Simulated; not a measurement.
# Sc2Rh2, PBE: a self-consistent calculation at fixed positions

Program: an electronic-structure code (development build), plane waves with its own PAW datasets. The cell is strained, with displaced atoms. It was generated, and needn't be a real material.

## Input

Lengths are in Å, energies in eV and positions fractional. Keys for the starting density, mixing and convergence are left out.

```yaml
crystal:
  lattice:
    - [3.157957, 0.03866, -3.210622]
    - [0.042158, 3.153715, 0.003498]
    - [3.150258, 0.045657, 3.202923]
  atoms:
    - { symbol: Sc, position: [0.009798, 0.501089, 0.516008] }
    - { symbol: Sc, position: [0.52377, 0.529664, 0.002303] }
    - { symbol: Rh, position: [0.00287, 0.05721, 0.989664], spin: 1, spin_axis: [1.0, 0.0, 0.0] }
    - { symbol: Rh, position: [0.514748, 0.01592, 0.458172], spin: 1, spin_axis: [1.0, 0.0, 0.0] }
kpoints:
  mp_grid: { grid: [4, 6, 4], shift: [0.0, 0.5, 0.0] }
magnetization:
  noncollinear: true
  spin_orbit: false
  spin_spiral: { q: [0.333333, 0.0, 0.0] }
scf:
  occupations: { method: fermi_dirac, width: 0.0706 }
hamiltonian:
  pseudopotentials: { kind: paw }
  xc: pbe
basis:
  ecutwfc: 420
```

## Result

- Free energy: -17081.1357 eV per cell, -4270.2839 eV per atom (its zero depends on the PAW datasets)
- Energy extrapolated to zero smearing: -17081.1284 eV per cell
- Valence electrons: 56
- k-points at the start of the run: 48
- Spin: spinor wavefunctions, with every site's spin moment under 0.01 μB

Electrons near each atom are the smooth valence density's integral over a sphere (radii in Å: Sc 1.40, Rh 1.40). The spheres may overlap, only waves up to 11 Å⁻¹ are summed, and the values aren't ionic charges.

| Atom | Electrons |
|---|---|
| Sc 1 | 9.87 |
| Sc 2 | 9.91 |
| Rh 3 | 16.40 |
| Rh 4 | 16.40 |

Long-wave Fourier components of the smooth valence density, as the integral over the cell of the density times exp(-iG·r), in electrons:

| h k l | d, Å | Re | Im |
|---|---|---|---|
| 1 0 0 | 4.502 | 0.13 | 1.77 |
| 0 0 1 | 4.491 | 0.49 | -1.97 |
| 1 0 -1 | 3.207 | 8.59 | -4.28 |
| 1 0 1 | 3.153 | 9.14 | 4.61 |
| 0 1 0 | 3.153 | 8.48 | -3.80 |
| 0 1 1 | 2.606 | -0.20 | -3.72 |
| 1 1 0 | 2.604 | -0.79 | -3.13 |
| 1 -1 0 | 2.562 | -0.54 | 3.53 |
| 0 1 -1 | 2.556 | -0.18 | 0.89 |
| 1 1 1 | 2.260 | 24.6 | -4.31 |
| 2 0 0 | 2.251 | 24.8 | -3.71 |
| 1 -1 -1 | 2.251 | 24.6 | 0.62 |
| 1 1 -1 | 2.246 | 23.3 | -8.15 |
| 0 0 2 | 2.246 | 23.9 | 3.89 |

This state isn't known to be the ground state.
